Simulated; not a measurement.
# Os2Sb4, r2SCAN: a self-consistent calculation at fixed positions

Program: an electronic-structure code (development build), plane waves with its own PAW datasets. The cell matches entry 9009918 of the Crystallography Open Database, at 1.031 times its volume per atom.

## Input

Lengths are in Å, energies in eV and positions fractional. Keys for the starting density, mixing and convergence are left out.

```yaml
crystal:
  lattice:
    - [6.00108, 0.0, 0.0]
    - [0.0, 6.754813, 0.0]
    - [0.0, 0.0, 3.243316]
  atoms:
    - { symbol: Os, position: [0.0, 0.0, 0.0] }
    - { symbol: Os, position: [0.5, 0.5, 0.5] }
    - { symbol: Sb, position: [0.1848, 0.3596, 0.0] }
    - { symbol: Sb, position: [0.8152, 0.6404, 0.0] }
    - { symbol: Sb, position: [0.6848, 0.1404, 0.5] }
    - { symbol: Sb, position: [0.3152, 0.8596, 0.5] }
kpoints:
  mp_grid: { grid: [3, 3, 6], shift: [0.0, 0.0, 0.0] }
magnetization:
  spin_polarized: false
scf:
  occupations: { method: methfessel_paxton, width: 0.2284 }
  lower_state_search: "off"
hamiltonian:
  pseudopotentials: { kind: paw }
  xc: r2scan
basis:
  ecutwfc: 500
```

## Result

- Free energy: -48792.0928 eV per cell, -8132.0155 eV per atom (its zero depends on the PAW datasets)
- Energy extrapolated to zero smearing: -48792.0938 eV per cell
- Valence electrons: 92
- k-points at the start of the run: 16
- Spin: not polarised

Electrons near each atom are the smooth valence density's integral over a sphere (radii in Å: Os 1.40, Sb 1.40). The spheres may overlap, only waves up to 11 Å⁻¹ are summed, and the values aren't ionic charges.

| Atom | Electrons |
|---|---|
| Os 1 | 14.97 |
| Os 2 | 14.97 |
| Sb 3 | 13.24 |
| Sb 4 | 13.24 |
| Sb 5 | 13.24 |
| Sb 6 | 13.24 |

Long-wave Fourier components of the smooth valence density, as its integral over the cell times exp(-iG·r), in electrons:

| h k l | d, Å | Re | Im |
|---|---|---|---|
| 1 1 0 | 4.486 | 13.0 | 0.00 |
| 1 -1 0 | 4.486 | 13.0 | 0.00 |
| 0 2 0 | 3.377 | 12.9 | 0.00 |
| 2 0 0 | 3.001 | -5.99 | 0.00 |
| 1 2 0 | 2.943 | 31.2 | 0.00 |
| 1 -2 0 | 2.943 | -31.2 | 0.00 |
| 0 1 1 | 2.924 | -4.27 | 0.00 |
| 0 1 -1 | 2.924 | -4.27 | 0.00 |
| 1 0 1 | 2.853 | 31.1 | 0.00 |
| 1 0 -1 | 2.853 | 31.1 | 0.00 |
| 2 1 0 | 2.742 | -18.5 | 0.00 |
| 2 -1 0 | 2.742 | 18.5 | 0.00 |
| 1 1 1 | 2.628 | -22.3 | 0.00 |
| 1 1 -1 | 2.628 | -22.3 | 0.00 |

This state isn't known to be the ground state.
